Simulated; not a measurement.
# LaSn3, PBE: a self-consistent calculation at fixed positions

Program: an electronic-structure code (development build), plane waves with its own PAW datasets. The cell is a known structure type with other elements put in, at an estimated volume. It was generated, and needn't be a real material.

## Input

Lengths are in Å, energies in eV and positions fractional. Keys for the starting density, mixing and convergence are left out.

```yaml
crystal:
  lattice:
    - [4.830788, 0.0, 0.0]
    - [0.0, 4.830788, 0.0]
    - [0.0, 0.0, 4.830788]
  atoms:
    - { symbol: La, position: [0.0, 0.0, 0.0] }
    - { symbol: Sn, position: [0.0, 0.5, 0.5] }
    - { symbol: Sn, position: [0.5, 0.0, 0.5] }
    - { symbol: Sn, position: [0.5, 0.5, 0.0] }
kpoints:
  mp_grid: { grid: [4, 4, 4], shift: [0.0, 0.0, 0.0] }
magnetization:
  spin_polarized: false
scf:
  occupations: { method: fermi_dirac }
  lower_state_search: "off"
hamiltonian:
  pseudopotentials: { kind: paw }
  xc: pbe
basis:
  ecutwfc: 420
```

## Result

- Free energy: -24324.9877 eV per cell, -6081.2469 eV per atom (its zero depends on the PAW datasets)
- Energy extrapolated to zero smearing: -24324.9353 eV per cell
- Valence electrons: 53
- k-points at the start of the run: 10
- Spin: not polarised

Electrons near each atom are the smooth valence density's integral over a sphere (radii in Å: La 1.40, Sn 1.40). The spheres may overlap, only waves up to 11 Å⁻¹ are summed, and the values aren't ionic charges.

| Atom | Electrons |
|---|---|
| La 1 | 8.24 |
| Sn 2 | 12.18 |
| Sn 3 | 12.18 |
| Sn 4 | 12.18 |

Long-wave Fourier components of the smooth valence density, as its integral over the cell times exp(-iG·r), in electrons:

| h k l | d, Å | Re | Im |
|---|---|---|---|
| 0 0 1 | 4.831 | -3.90 | 0.00 |
| 0 1 0 | 4.831 | -3.90 | 0.00 |
| 1 0 0 | 4.831 | -3.90 | 0.00 |
| 0 1 1 | 3.416 | -4.22 | 0.00 |
| 0 1 -1 | 3.416 | -4.22 | 0.00 |
| 1 0 1 | 3.416 | -4.22 | 0.00 |
| 1 0 -1 | 3.416 | -4.22 | 0.00 |
| 1 1 0 | 3.416 | -4.22 | 0.00 |
| 1 -1 0 | 3.416 | -4.22 | 0.00 |
| 1 1 1 | 2.789 | 26.2 | 0.00 |
| 1 1 -1 | 2.789 | 26.2 | 0.00 |
| 1 -1 1 | 2.789 | 26.2 | 0.00 |
| 1 -1 -1 | 2.789 | 26.2 | 0.00 |
| 0 0 2 | 2.415 | 22.2 | 0.00 |

This state isn't known to be the ground state.
